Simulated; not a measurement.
# Te, revPBE0: a self-consistent calculation at fixed positions

Program: an electronic-structure code (development build), plane waves with its own PAW datasets. The system is an isolated atom, molecule or cluster in a periodic box.

## Input

Lengths are in Å, energies in eV and positions fractional. Keys for the starting density, mixing and convergence are left out.

```yaml
crystal:
  lattice:
    - [9.492251, 0.0, 0.0]
    - [0.0, 9.492251, 0.0]
    - [0.0, 0.0, 9.492251]
  atoms:
    - { symbol: Te, position: [0.5, 0.5, 0.5], spin: 2.0 }
kpoints:
  mp_grid: { grid: [1, 1, 1], shift: [0, 0, 0] }
magnetization:
  spin_polarized: true
scf:
  occupations: { method: fermi_dirac, width: 0.0364 }
hamiltonian:
  pseudopotentials: { kind: paw }
  xc: revpbe0
basis:
  ecutwfc: 420
```

## Result

- Free energy: -6986.3101 eV per cell, -6986.3101 eV per atom (its zero depends on the PAW datasets)
- Energy extrapolated to zero smearing: -6986.3101 eV per cell
- Valence electrons: 16
- k-points at the start of the run: 1
- Spin: collinear
- Total spin moment of the cell: about 2.0 μB

Electrons near each atom are the smooth valence density's integral over a sphere (radii in Å: Te 1.40). The spheres may overlap, only waves up to 11 Å⁻¹ are summed, and the values aren't ionic charges. The spin moments are the program's own, from other spheres that don't overlap.

| Atom | Electrons | Spin moment, μB |
|---|---|---|
| Te 1 | 13.82 | 2.00 |

Long-wave Fourier components of the smooth valence density, as its integral over the cell times exp(-iG·r), in electrons:

| h k l | d, Å | Re | Im |
|---|---|---|---|
| 0 0 1 | 9.492 | -15.0 | 0.00 |
| 0 1 0 | 9.492 | -14.9 | 0.00 |
| 1 0 0 | 9.492 | -14.9 | 0.00 |
| 0 1 1 | 6.712 | 14.1 | 0.00 |
| 0 1 -1 | 6.712 | 14.1 | 0.00 |
| 1 0 1 | 6.712 | 14.1 | 0.00 |
| 1 0 -1 | 6.712 | 14.1 | 0.00 |
| 1 1 0 | 6.712 | 14.2 | 0.00 |
| 1 -1 0 | 6.712 | 13.9 | 0.00 |
| 1 1 1 | 5.480 | -13.4 | 0.00 |
| 1 1 -1 | 5.480 | -13.4 | 0.00 |
| 1 -1 1 | 5.480 | -13.1 | 0.00 |
| 1 -1 -1 | 5.480 | -13.1 | 0.00 |
| 0 0 2 | 4.746 | 12.7 | 0.00 |

This state isn't known to be the ground state.
